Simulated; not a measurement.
# Ho2Cl2O4H4, PBE: a self-consistent calculation at fixed positions

Program: an electronic-structure code (development build), plane waves with its own PAW datasets. The cell is strained, with displaced atoms. It was generated, and needn't be a real material.

## Input

Lengths are in Å, energies in eV and positions fractional. Keys for the starting density, mixing and convergence are left out.

```yaml
crystal:
  lattice:
    - [6.277894, -0.034814, 0.038416]
    - [-0.020296, 3.64065, 0.001805]
    - [-1.920989, 0.014021, 6.36201]
  atoms:
    - { symbol: Ho, position: [0.291958, 0.251263, 0.122118] }
    - { symbol: Ho, position: [0.71933, 0.736227, 0.890223] }
    - { symbol: Cl, position: [0.235543, 0.732298, 0.434696] }
    - { symbol: Cl, position: [0.7592, 0.266975, 0.563201] }
    - { symbol: O, position: [0.105513, 0.757768, 0.91132] }
    - { symbol: O, position: [0.890148, 0.247635, 0.088414] }
    - { symbol: H, position: [0.124451, 0.737405, 0.759054] }
    - { symbol: H, position: [0.875252, 0.234685, 0.237007] }
    - { symbol: O, position: [0.540039, 0.740137, 0.160907] }
    - { symbol: O, position: [0.458278, 0.24278, 0.834727] }
    - { symbol: H, position: [0.654259, 0.738242, 0.300275] }
    - { symbol: H, position: [0.331222, 0.246391, 0.695648] }
kpoints:
  mp_grid: { grid: [3, 5, 3], shift: [0.5, 0.5, 0.5] }
magnetization:
  spin_polarized: false
scf:
  occupations: { method: fermi_dirac }
  lower_state_search: "off"
hamiltonian:
  pseudopotentials: { kind: paw }
  xc: pbe
basis:
  ecutwfc: 420
```

## Result

- Free energy: -27138.1984 eV per cell, -2261.5165 eV per atom (its zero depends on the PAW datasets)
- Energy extrapolated to zero smearing: -27137.4576 eV per cell
- Valence electrons: 84
- k-points at the start of the run: 23
- Spin: not polarised

Electrons near each atom are the smooth valence density's integral over a sphere (radii in Å: Ho 1.40, Cl 1.28, O 0.95, H 0.66). The spheres may overlap, only waves up to 11 Å⁻¹ are summed, and the values aren't ionic charges.

| Atom | Electrons |
|---|---|
| Ho 1 | 18.82 |
| Ho 2 | 18.85 |
| Cl 3 | 6.23 |
| Cl 4 | 6.23 |
| O 5 | 5.78 |
| O 6 | 5.82 |
| H 7 | 0.85 |
| H 8 | 0.92 |
| O 9 | 5.84 |
| O 10 | 5.78 |
| H 11 | 0.98 |
| H 12 | 0.89 |

Long-wave Fourier components of the smooth valence density, as its integral over the cell times exp(-iG·r), in electrons:

| h k l | d, Å | Re | Im |
|---|---|---|---|
| 0 0 1 | 6.374 | 31.6 | -1.05 |
| 1 0 0 | 6.021 | -9.19 | 0.33 |
| 1 0 -1 | 5.168 | 14.2 | 0.18 |
| 1 0 1 | 3.864 | -20.4 | 1.95 |
| 0 1 0 | 3.640 | -2.19 | -0.07 |
| 1 0 -2 | 3.219 | 21.5 | 1.08 |
| 0 0 2 | 3.187 | 6.48 | -0.34 |
| 0 1 1 | 3.163 | -12.6 | 0.60 |
| 0 1 -1 | 3.160 | 12.5 | 0.99 |
| 1 -1 0 | 3.130 | 16.7 | -2.37 |
| 1 1 0 | 3.101 | -15.6 | -0.16 |
| 2 0 -1 | 3.079 | -14.4 | 1.01 |
| 2 0 0 | 3.010 | -21.7 | 1.60 |
| 1 -1 -1 | 2.990 | 13.2 | -0.55 |

This state isn't known to be the ground state.
